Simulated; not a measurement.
# Ru2O4, a composed functional: a self-consistent calculation at fixed positions

Program: an electronic-structure code (development build), plane waves with its own PAW datasets. The cell is strained, with displaced atoms. It was generated, and needn't be a real material.

## Input

Lengths are in Å, energies in eV and positions fractional. Keys for the starting density, mixing and convergence are left out.

```yaml
crystal:
  lattice:
    - [4.460857, 0.058078, 0.078231]
    - [0.058078, 4.487365, -0.042147]
    - [0.054105, -0.029149, 3.060656]
  atoms:
    - { symbol: Ru, position: [0.995707, 0.001062, 0.973759] }
    - { symbol: Ru, position: [0.504293, 0.50626, 0.504571] }
    - { symbol: O, position: [0.306108, 0.30767, 0.015831] }
    - { symbol: O, position: [0.19294, 0.816791, 0.490928] }
    - { symbol: O, position: [0.688509, 0.698964, 0.008292] }
    - { symbol: O, position: [0.794982, 0.197206, 0.508422] }
kpoints:
  mp_grid: { grid: [3, 3, 4], shift: [0, 0, 0] }
magnetization:
  spin_polarized: false
scf:
  occupations: { method: fermi_dirac, width: 0.0844 }
hamiltonian:
  pseudopotentials: { kind: paw }
  xc: { preset: r2scan0, exx: 0.172 }
basis:
  ecutwfc: 500
```

## Result

The hybrid ran on the mesh above. Its free energy and density were then corrected to a 4×4×6 mesh, by adding the change that an r2SCAN run showed between the two meshes.

- Free energy: -14048.0943 eV per cell, -2341.3491 eV per atom (its zero depends on the PAW datasets)
- Valence electrons: 56
- k-points at the start of the run: 19
- Spin: not polarised

Electrons near each atom are the smooth valence density's integral over a sphere (radii in Å: Ru 1.40, O 0.95). The spheres may overlap, only waves up to 11 Å⁻¹ are summed, and the values aren't ionic charges.

| Atom | Electrons |
|---|---|
| Ru 1 | 15.96 |
| Ru 2 | 16.02 |
| O 3 | 5.77 |
| O 4 | 5.84 |
| O 5 | 5.80 |
| O 6 | 5.84 |

Long-wave Fourier components of the smooth valence density, as the integral over the cell of the density times exp(-iG·r), in electrons:

| h k l | d, Å | Re | Im |
|---|---|---|---|
| 0 1 0 | 4.486 | 0.34 | 0.29 |
| 1 0 0 | 4.458 | -0.49 | 0.71 |
| 1 1 0 | 3.204 | 22.2 | -0.47 |
| 1 -1 0 | 3.121 | 21.7 | 0.21 |
| 0 0 1 | 3.059 | -0.12 | 1.16 |
| 1 0 1 | 2.565 | 10.1 | 1.15 |
| 0 1 -1 | 2.550 | 10.2 | -1.44 |
| 0 1 1 | 2.504 | 10.4 | 1.07 |
| 1 0 -1 | 2.481 | 10.9 | -1.37 |
| 0 2 0 | 2.243 | 3.35 | 0.04 |
| 2 0 0 | 2.229 | 3.07 | -0.59 |
| 1 -1 1 | 2.228 | 11.6 | 1.61 |
| 1 1 1 | 2.225 | -11.9 | 2.36 |
| 1 1 -1 | 2.200 | -11.9 | -1.05 |

This state isn't known to be the ground state.
